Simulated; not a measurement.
# Ge2Au2Y2, a composed functional: a self-consistent calculation at fixed positions

Program: an electronic-structure code (development build), plane waves with its own PAW datasets. The cell is strained, with displaced atoms. It was generated, and needn't be a real material.

## Input

Lengths are in Å, energies in eV and positions fractional. Keys for the starting density, mixing and convergence are left out.

```yaml
crystal:
  lattice:
    - [2.184992, 3.769653, -0.01237]
    - [-2.171223, 3.761703, -3.6e-05]
    - [-0.020441, -0.011871, 7.207147]
  atoms:
    - { symbol: Ge, position: [0.338366, 0.330733, 0.832817] }
    - { symbol: Ge, position: [0.650611, 0.646899, 0.33961] }
    - { symbol: Au, position: [0.321006, 0.370871, 0.228371] }
    - { symbol: Au, position: [0.698422, 0.654838, 0.734757] }
    - { symbol: "Y", position: [0.985, 0.022174, 0.055839] }
    - { symbol: "Y", position: [0.987775, 0.017511, 0.543088] }
kpoints:
  mp_grid: { grid: [5, 5, 3], shift: [0.5, 0.0, 0.5] }
magnetization:
  spin_polarized: false
scf:
  occupations: { method: fermi_dirac }
  lower_state_search: "off"
hamiltonian:
  pseudopotentials: { kind: paw }
  xc: { exchange: pbe, correlation: pbe }
basis:
  ecutwfc: 420
```

## Result

- Free energy: -42590.3257 eV per cell, -7098.3876 eV per atom (its zero depends on the PAW datasets)
- Energy extrapolated to zero smearing: -42590.3122 eV per cell
- Valence electrons: 88
- k-points at the start of the run: 38
- Spin: not polarised

Electrons near each atom are the smooth valence density's integral over a sphere (radii in Å: Ge 1.40, Au 1.40, Y 1.40). The spheres may overlap, only waves up to 11 Å⁻¹ are summed, and the values aren't ionic charges.

| Atom | Electrons |
|---|---|
| Ge 1 | 13.16 |
| Ge 2 | 13.24 |
| Au 3 | 18.11 |
| Au 4 | 18.10 |
| Y 5 | 9.01 |
| Y 6 | 9.00 |

Long-wave Fourier components of the smooth valence density, as the integral over the cell of the density times exp(-iG·r), in electrons:

| h k l | d, Å | Re | Im |
|---|---|---|---|
| 0 0 1 | 7.207 | -0.01 | -0.35 |
| 1 0 0 | 3.777 | -9.32 | 1.38 |
| 1 1 0 | 3.766 | -8.61 | 0.48 |
| 0 1 0 | 3.765 | -16.1 | -1.08 |
| 0 0 2 | 3.603 | -25.8 | 5.25 |
| 1 0 -1 | 3.354 | 8.83 | -12.8 |
| 1 1 -1 | 3.342 | -6.72 | 17.7 |
| 0 1 1 | 3.341 | -4.91 | -9.26 |
| 1 0 1 | 3.336 | -8.81 | -10.1 |
| 1 1 1 | 3.333 | 4.91 | 6.88 |
| 0 1 -1 | 3.333 | 5.22 | -13.3 |
| 1 0 -2 | 2.616 | 19.3 | 12.8 |
| 1 1 -2 | 2.608 | 18.1 | 7.30 |
| 0 1 2 | 2.607 | 23.1 | -11.8 |

This state isn't known to be the ground state.
